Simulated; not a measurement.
# Cu4FSb2, r2SCAN: a self-consistent calculation at fixed positions

Program: an electronic-structure code (development build), plane waves with its own PAW datasets. The cell is a known structure type with other elements put in, then strained and with its atoms displaced. It was generated, and needn't be a real material.

## Input

Lengths are in Å, energies in eV and positions fractional. Keys for the starting density, mixing and convergence are left out.

```yaml
crystal:
  lattice:
    - [2.07919, 3.61549, -0.005587]
    - [-2.060986, 3.60498, -0.033385]
    - [0.047494, -2.450179, 8.037145]
  atoms:
    - { symbol: Cu, position: [0.167771, 0.128016, 0.42744] }
    - { symbol: Cu, position: [0.77234, 0.972395, 0.551744] }
    - { symbol: Cu, position: [0.437137, 0.512759, 0.340432] }
    - { symbol: Cu, position: [0.584002, 0.536351, 0.660528] }
    - { symbol: F, position: [0.022518, 0.047667, 0.016637] }
    - { symbol: Sb, position: [0.300548, 0.195753, 0.709346] }
    - { symbol: Sb, position: [0.776034, 0.69678, 0.252765] }
kpoints:
  mp_grid: { grid: [5, 5, 3], shift: [0.0, 0.5, 0.0] }
magnetization:
  spin_polarized: false
scf:
  occupations: { method: methfessel_paxton, width: 0.0788 }
  lower_state_search: "off"
hamiltonian:
  pseudopotentials: { kind: paw }
  xc: r2scan
basis:
  ecutwfc: 500
```

## Result

- Free energy: -40327.9367 eV per cell, -5761.1338 eV per atom (its zero depends on the PAW datasets)
- Energy extrapolated to zero smearing: -40327.9371 eV per cell
- Valence electrons: 113
- k-points at the start of the run: 38
- Spin: not polarised

Electrons near each atom are the smooth valence density's integral over a sphere (radii in Å: Cu 1.40, F 0.96, Sb 1.40). The spheres may overlap, only waves up to 11 Å⁻¹ are summed, and the values aren't ionic charges.

| Atom | Electrons |
|---|---|
| Cu 1 | 19.21 |
| Cu 2 | 19.32 |
| Cu 3 | 19.10 |
| Cu 4 | 19.22 |
| F 5 | 6.60 |
| Sb 6 | 13.53 |
| Sb 7 | 13.24 |

Long-wave Fourier components of the smooth valence density, as its integral over the cell times exp(-iG·r), in electrons:

| h k l | d, Å | Re | Im |
|---|---|---|---|
| 0 0 1 | 8.023 | -49.8 | -3.27 |
| 0 0 2 | 4.012 | -4.94 | -3.09 |
| 1 1 -1 | 3.576 | -1.24 | 0.88 |
| 1 0 0 | 3.563 | -13.6 | 3.19 |
| 0 1 0 | 3.536 | 1.32 | -5.50 |
| 0 1 -1 | 3.450 | -13.3 | -0.81 |
| 1 1 0 | 3.447 | 6.90 | -9.60 |
| 1 0 -1 | 3.443 | 16.3 | 5.06 |
| 1 1 -2 | 3.111 | 2.00 | 1.79 |
| 1 0 1 | 3.098 | 7.76 | -8.69 |
| 0 1 1 | 3.056 | 6.59 | 10.8 |
| 0 1 -2 | 2.898 | 28.0 | -5.27 |
| 1 0 -2 | 2.874 | -2.38 | -3.09 |
| 1 1 1 | 2.873 | -1.53 | -1.96 |

This state isn't known to be the ground state.
